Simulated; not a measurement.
# AgBa, a composed functional: a self-consistent calculation at fixed positions

Program: an electronic-structure code (development build), plane waves with its own PAW datasets. The cell is a known structure type with other elements put in, then strained and with its atoms displaced. It was generated, and needn't be a real material.

## Input

Lengths are in Å, energies in eV and positions fractional. Keys for the starting density, mixing and convergence are left out.

```yaml
crystal:
  lattice:
    - [3.944715, -0.005276, 0.040933]
    - [-0.005276, 3.985525, 0.021688]
    - [0.040933, 0.021688, 3.926425]
  atoms:
    - { symbol: Ag, position: [0.906398, 0.055046, 0.015434] }
    - { symbol: Ba, position: [0.493448, 0.515943, 0.563361] }
kpoints:
  mp_grid: { grid: [5, 5, 5], shift: [0.5, 0.0, 0.5] }
magnetization:
  spin_polarized: false
scf:
  occupations: { method: fermi_dirac }
  lower_state_search: "off"
hamiltonian:
  pseudopotentials: { kind: paw }
  xc: { exchange: { slater: 0.61, pbe: 0.39 }, correlation: vwn5 }
basis:
  ecutwfc: 420
```

## Result

- Free energy: -13402.8852 eV per cell, -6701.4426 eV per atom (its zero depends on the PAW datasets)
- Energy extrapolated to zero smearing: -13402.8544 eV per cell
- Valence electrons: 29
- k-points at the start of the run: 63
- Spin: not polarised

Electrons near each atom are the smooth valence density's integral over a sphere (radii in Å: Ag 1.40, Ba 1.40). The spheres may overlap, only waves up to 11 Å⁻¹ are summed, and the values aren't ionic charges.

| Atom | Electrons |
|---|---|
| Ag 1 | 18.09 |
| Ba 2 | 7.42 |

Long-wave Fourier components of the smooth valence density, as the integral over the cell of the density times exp(-iG·r), in electrons:

| h k l | d, Å | Re | Im |
|---|---|---|---|
| 0 1 0 | 3.985 | 8.95 | -4.56 |
| 1 0 0 | 3.944 | 7.29 | 8.07 |
| 0 0 1 | 3.926 | 10.1 | 0.53 |
| 0 1 1 | 2.812 | 13.5 | -6.58 |
| 1 0 1 | 2.812 | 13.4 | 4.63 |
| 1 -1 0 | 2.807 | 10.1 | 10.1 |
| 1 1 0 | 2.799 | 14.6 | 2.70 |
| 0 1 -1 | 2.781 | 14.3 | -2.09 |
| 1 0 -1 | 2.754 | 11.7 | 8.70 |
| 1 1 1 | 2.304 | 8.11 | 2.25 |
| 1 -1 1 | 2.291 | 4.79 | 7.75 |
| 1 -1 -1 | 2.276 | 3.48 | 7.45 |
| 1 1 -1 | 2.255 | 7.48 | 2.64 |
| 0 2 0 | 1.993 | 7.25 | -5.48 |

This state isn't known to be the ground state.
